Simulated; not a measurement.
# Dy2Ru2As2O2, r2SCAN +U: a self-consistent calculation at fixed positions

Program: an electronic-structure code (development build), plane waves with its own PAW datasets. The cell matches entry 4329932 of the Crystallography Open Database, at 1.047 times its volume per atom.

## Input

Lengths are in Å, energies in eV and positions fractional. Keys for the starting density, mixing and convergence are left out.

```yaml
crystal:
  lattice:
    - [4.0829201, 0.0, 0.0]
    - [0.0, 4.07030674, 0.0]
    - [0.0, 0.0, 8.12945238]
  atoms:
    - { symbol: Dy, position: [0.25, 0.25, 0.13183], spin: 5.0 }
    - { symbol: Dy, position: [0.75, 0.75, 0.86817], spin: -5.0 }
    - { symbol: Ru, position: [0.75, 0.25, 0.5007], spin: 2.0 }
    - { symbol: Ru, position: [0.25, 0.75, 0.4993], spin: -2.0 }
    - { symbol: As, position: [0.25, 0.25, 0.6682], spin: 0.0 }
    - { symbol: As, position: [0.75, 0.75, 0.3318], spin: 0.0 }
    - { symbol: O, position: [0.75, 0.25, 0.991], spin: 0.0 }
    - { symbol: O, position: [0.25, 0.75, 0.009], spin: 0.0 }
kpoints:
  mp_grid: { grid: [5, 5, 3], shift: [0.0, 0.0, 0.5] }
magnetization:
  spin_polarized: true
scf:
  occupations: { method: fermi_dirac }
hamiltonian:
  pseudopotentials: { kind: paw }
  xc: r2scan
  hubbard:
    projectors: all-electron-ortho-atomic
    sites: [{ species: Dy, l: f, u_eff: 3.38 }]
basis:
  ecutwfc: 500
```

## Result

- Free energy: -43894.5238 eV per cell, -5486.8155 eV per atom (its zero depends on the PAW datasets)
- Energy extrapolated to zero smearing: -43894.4819 eV per cell
- Valence electrons: 114
- k-points at the start of the run: 18
- Spin: collinear
- Total spin moment of the cell: about 0.0 μB

Electrons near each atom are the smooth valence density's integral over a sphere (radii in Å: Dy 1.40, Ru 1.40, As 1.40, O 0.95). The spheres may overlap, only waves up to 11 Å⁻¹ are summed, and the values aren't ionic charges. The spin moments are the program's own, from other spheres that don't overlap.

| Atom | Electrons | Spin moment, μB |
|---|---|---|
| Dy 1 | 17.71 | 4.93 |
| Dy 2 | 17.71 | -4.93 |
| Ru 3 | 15.34 | 0.00 |
| Ru 4 | 15.34 | 0.00 |
| As 5 | 14.48 | 0.01 |
| As 6 | 14.48 | -0.01 |
| O 7 | 5.74 | 0.00 |
| O 8 | 5.74 | 0.00 |

Long-wave Fourier components of the smooth valence density, as its integral over the cell times exp(-iG·r), in electrons:

| h k l | d, Å | Re | Im |
|---|---|---|---|
| 0 0 1 | 8.130 | -7.10 | 0.00 |
| 0 0 2 | 4.065 | 19.7 | 0.00 |
| 1 0 1 | 3.649 | -1.81 | 0.00 |
| 1 0 -1 | 3.649 | 1.81 | 0.00 |
| 0 1 1 | 3.640 | -0.44 | 0.00 |
| 0 1 -1 | 3.640 | 0.44 | 0.00 |
| 1 1 0 | 2.883 | -16.3 | 0.00 |
| 1 -1 0 | 2.883 | 16.3 | 0.00 |
| 1 0 2 | 2.881 | -41.7 | 0.00 |
| 1 0 -2 | 2.881 | 41.7 | 0.00 |
| 0 1 2 | 2.876 | -40.0 | 0.00 |
| 0 1 -2 | 2.876 | 40.0 | 0.00 |
| 1 1 1 | 2.717 | -15.5 | 0.00 |
| 1 1 -1 | 2.717 | -15.5 | 0.00 |

This state isn't known to be the ground state. An open f shell has many self-consistent states, and a run often ends in a higher one.
